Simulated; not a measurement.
# Ba2YbTaO6, r2SCAN +U: a self-consistent calculation at fixed positions

Program: an electronic-structure code (development build), plane waves with its own PAW datasets. The cell matches entry 1522005 of the Crystallography Open Database, at 1.022 times its volume per atom.

## Input

Lengths are in Å, energies in eV and positions fractional. Keys for the starting density, mixing and convergence are left out.

```yaml
crystal:
  lattice:
    - [0.0, 4.22621411, 4.22621411]
    - [4.22621411, 0.0, 4.22621411]
    - [4.22621411, 4.22621411, 0.0]
  atoms:
    - { symbol: Ba, position: [0.25, 0.25, 0.25] }
    - { symbol: Ba, position: [0.75, 0.75, 0.75] }
    - { symbol: Yb, position: [0.5, 0.5, 0.5] }
    - { symbol: Ta, position: [0.0, 0.0, 0.0] }
    - { symbol: O, position: [0.763, 0.237, 0.237] }
    - { symbol: O, position: [0.237, 0.763, 0.237] }
    - { symbol: O, position: [0.237, 0.763, 0.763] }
    - { symbol: O, position: [0.763, 0.237, 0.763] }
    - { symbol: O, position: [0.237, 0.237, 0.763] }
    - { symbol: O, position: [0.763, 0.763, 0.237] }
kpoints:
  mp_grid: { grid: [4, 4, 4], shift: [0.0, 0.0, 0.0] }
magnetization:
  spin_polarized: true
scf:
  occupations: { method: fermi_dirac }
hamiltonian:
  pseudopotentials: { kind: paw }
  xc: r2scan
  hubbard:
    projectors: all-electron-ortho-atomic
    sites: [{ species: Yb, l: f, u_eff: 3.51 }]
basis:
  ecutwfc: 500
```

## Result

- Free energy: -39108.6608 eV per cell, -3910.8661 eV per atom (its zero depends on the PAW datasets)
- Energy extrapolated to zero smearing: -39108.6608 eV per cell
- Valence electrons: 93
- k-points at the start of the run: 36 (the crystal's symmetry wasn't imposed)
- Spin: collinear
- Total spin moment of the cell: about 1.0 μB

Electrons near each atom are the smooth valence density's integral over a sphere (radii in Å: Ba 1.40, Yb 1.40, Ta 1.40, O 0.95). The spheres may overlap, only waves up to 11 Å⁻¹ are summed, and the values aren't ionic charges. The spin moments are the program's own, from other spheres that don't overlap.

| Atom | Electrons | Spin moment, μB |
|---|---|---|
| Ba 1 | 7.35 | 0.00 |
| Ba 2 | 7.35 | 0.00 |
| Yb 3 | 22.15 | 0.98 |
| Ta 4 | 11.78 | 0.00 |
| O 5 | 5.76 | 0.00 |
| O 6 | 5.76 | 0.00 |
| O 7 | 5.76 | 0.00 |
| O 8 | 5.76 | 0.00 |
| O 9 | 5.76 | 0.00 |
| O 10 | 5.76 | 0.00 |

Eigenvalues of the Hubbard occupation matrices (spin up; spin down):

- Yb 3 4f: 1.00 1.00 1.00 1.00 1.00 1.00 1.00; 0.03 1.00 1.00 1.00 1.00 1.00 1.00

Long-wave Fourier components of the smooth valence density, as its integral over the cell times exp(-iG·r), in electrons:

| h k l | d, Å | Re | Im |
|---|---|---|---|
| 0 0 1 | 4.880 | -7.91 | 0.00 |
| 0 1 0 | 4.880 | -7.91 | 0.00 |
| 1 0 0 | 4.880 | -7.91 | 0.00 |
| 1 1 1 | 4.880 | -7.91 | 0.00 |
| 0 1 1 | 4.226 | 27.6 | 0.00 |
| 1 0 1 | 4.226 | 27.6 | 0.00 |
| 1 1 0 | 4.226 | 27.6 | 0.00 |
| 1 1 2 | 2.988 | 20.5 | 0.00 |
| 1 2 1 | 2.988 | 20.5 | 0.00 |
| 1 -1 0 | 2.988 | 20.5 | 0.00 |
| 2 1 1 | 2.988 | 20.5 | 0.00 |
| 0 1 -1 | 2.988 | 20.5 | 0.00 |
| 1 0 -1 | 2.988 | 20.5 | 0.00 |
| 2 2 1 | 2.549 | -10.0 | 0.00 |

This state isn't known to be the ground state.
